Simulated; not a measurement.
# Re4O24Mg4Sr8, r2SCAN: a self-consistent calculation at fixed positions

Program: an electronic-structure code (development build), plane waves with its own PAW datasets. The cell is a slab in vacuum. It was generated, and needn't be a real material.

## Input

Lengths are in Å, energies in eV and positions fractional. Keys for the starting density, mixing and convergence are left out.

```yaml
crystal:
  lattice:
    - [5.628603, 0.0, 0.0]
    - [-2.734514, 4.865925, 0.0]
    - [0.0, 0.0, 30.522659]
  atoms:
    - { symbol: Re, position: [0.204309, 0.800464, 0.094799] }
    - { symbol: Re, position: [0.519513, 0.493973, 0.245745] }
    - { symbol: Re, position: [0.811982, 0.172522, 0.399245] }
    - { symbol: Re, position: [0.128682, 0.849465, 0.549187] }
    - { symbol: O, position: [0.515544, 0.970264, 0.129581] }
    - { symbol: O, position: [0.849122, 0.667166, 0.282783] }
    - { symbol: O, position: [0.143589, 0.338235, 0.436205] }
    - { symbol: O, position: [0.449538, 0.010733, 0.588269] }
    - { symbol: O, position: [0.367431, 0.635707, 0.055416] }
    - { symbol: O, position: [0.678343, 0.320471, 0.206186] }
    - { symbol: O, position: [0.976682, 0.977352, 0.359509] }
    - { symbol: O, position: [0.302637, 0.672404, 0.509611] }
    - { symbol: O, position: [0.867454, 0.633495, 0.058112] }
    - { symbol: O, position: [0.177531, 0.313944, 0.209149] }
    - { symbol: O, position: [0.487149, 0.984392, 0.360164] }
    - { symbol: O, position: [0.797977, 0.676998, 0.513804] }
    - { symbol: O, position: [0.038732, 0.998076, 0.132673] }
    - { symbol: O, position: [0.330613, 0.656372, 0.283068] }
    - { symbol: O, position: [0.628899, 0.327521, 0.432298] }
    - { symbol: O, position: [0.963762, 0.010459, 0.588605] }
    - { symbol: Mg, position: [0.56001, 0.469922, 0.020088] }
    - { symbol: Mg, position: [0.848776, 0.134838, 0.170407] }
    - { symbol: Mg, position: [0.156194, 0.835946, 0.323242] }
    - { symbol: Mg, position: [0.49174, 0.506992, 0.474559] }
    - { symbol: O, position: [0.371943, 0.143727, 0.057632] }
    - { symbol: O, position: [0.682747, 0.819414, 0.21002] }
    - { symbol: O, position: [0.986853, 0.502959, 0.360797] }
    - { symbol: O, position: [0.316782, 0.175997, 0.511408] }
    - { symbol: O, position: [0.037232, 0.476144, 0.130468] }
    - { symbol: O, position: [0.327488, 0.151696, 0.281056] }
    - { symbol: O, position: [0.638714, 0.839298, 0.432639] }
    - { symbol: O, position: [0.941323, 0.511644, 0.589576] }
    - { symbol: Sr, position: [0.880983, 0.159639, 0.059697] }
    - { symbol: Sr, position: [0.172961, 0.812068, 0.207987] }
    - { symbol: Sr, position: [0.493227, 0.500578, 0.359323] }
    - { symbol: Sr, position: [0.819795, 0.198275, 0.511622] }
    - { symbol: Sr, position: [0.516205, 0.461634, 0.132921] }
    - { symbol: Sr, position: [0.842631, 0.145121, 0.280927] }
    - { symbol: Sr, position: [0.140196, 0.835547, 0.438406] }
    - { symbol: Sr, position: [0.449142, 0.504293, 0.589503] }
kpoints:
  mp_grid: { grid: [4, 4, 1], shift: [0.0, 0.5, 0.0] }
magnetization:
  spin_polarized: false
scf:
  occupations: { method: fermi_dirac, width: 0.0334 }
  lower_state_search: "off"
hamiltonian:
  pseudopotentials: { kind: paw }
  xc: r2scan
basis:
  ecutwfc: 500
```

## Result

- Free energy: -93351.6914 eV per cell, -2333.7923 eV per atom (its zero depends on the PAW datasets)
- Energy extrapolated to zero smearing: -93351.6530 eV per cell
- Valence electrons: 324
- k-points at the start of the run: 8
- Spin: not polarised

Electrons near each atom are the smooth valence density's integral over a sphere (radii in Å: Re 1.40, O 0.95, Mg 1.40, Sr 1.40). The spheres may overlap, only waves up to 11 Å⁻¹ are summed, and the values aren't ionic charges.

| Atom | Electrons |
|---|---|
| Re 1 | 14.26 |
| Re 2 | 14.10 |
| Re 3 | 14.15 |
| Re 4 | 13.98 |
| O 5 | 5.80 |
| O 6 | 5.74 |
| O 7 | 5.72 |
| O 8 | 5.59 |
| O 9 | 5.70 |
| O 10 | 5.72 |
| O 11 | 5.70 |
| O 12 | 5.70 |
| O 13 | 5.74 |
| O 14 | 5.73 |
| O 15 | 5.72 |
| O 16 | 5.77 |
| O 17 | 5.71 |
| O 18 | 5.68 |
| O 19 | 5.77 |
| O 20 | 5.58 |
| Mg 21 | 9.48 |
| Mg 22 | 10.08 |
| Mg 23 | 10.27 |
| Mg 24 | 10.11 |
| O 25 | 5.72 |
| O 26 | 5.78 |
| O 27 | 5.71 |
| O 28 | 5.75 |
| O 29 | 5.76 |
| O 30 | 5.72 |
| O 31 | 5.75 |
| O 32 | 5.56 |
| Sr 33 | 8.00 |
| Sr 34 | 8.00 |
| Sr 35 | 7.99 |
| Sr 36 | 7.99 |
| Sr 37 | 8.01 |
| Sr 38 | 8.01 |
| Sr 39 | 8.00 |
| Sr 40 | 7.92 |

Long-wave Fourier components of the smooth valence density, as its integral over the cell times exp(-iG·r), in electrons:

| h k l | d, Å | Re | Im |
|---|---|---|---|
| 0 0 1 | 30.523 | -61.3 | -148 |
| 0 0 2 | 15.261 | 36.5 | -39.3 |
| 0 0 3 | 10.174 | -29.4 | -11.9 |
| 0 0 4 | 7.631 | -2.40 | -41.7 |
| 0 0 5 | 6.104 | 3.36 | -4.58 |
| 0 0 6 | 5.087 | -30.7 | -20.1 |
| 1 0 0 | 4.907 | -1.67 | -6.31 |
| 0 1 0 | 4.866 | -4.03 | 7.33 |
| 1 0 1 | 4.845 | -3.99 | 1.60 |
| 1 0 -1 | 4.845 | -9.87 | -1.80 |
| 1 -1 0 | 4.838 | 3.83 | -13.5 |
| 0 1 1 | 4.805 | -8.50 | -1.69 |
| 0 1 -1 | 4.805 | -4.95 | -3.08 |
| 1 -1 1 | 4.778 | 2.88 | 1.27 |

This state isn't known to be the ground state.
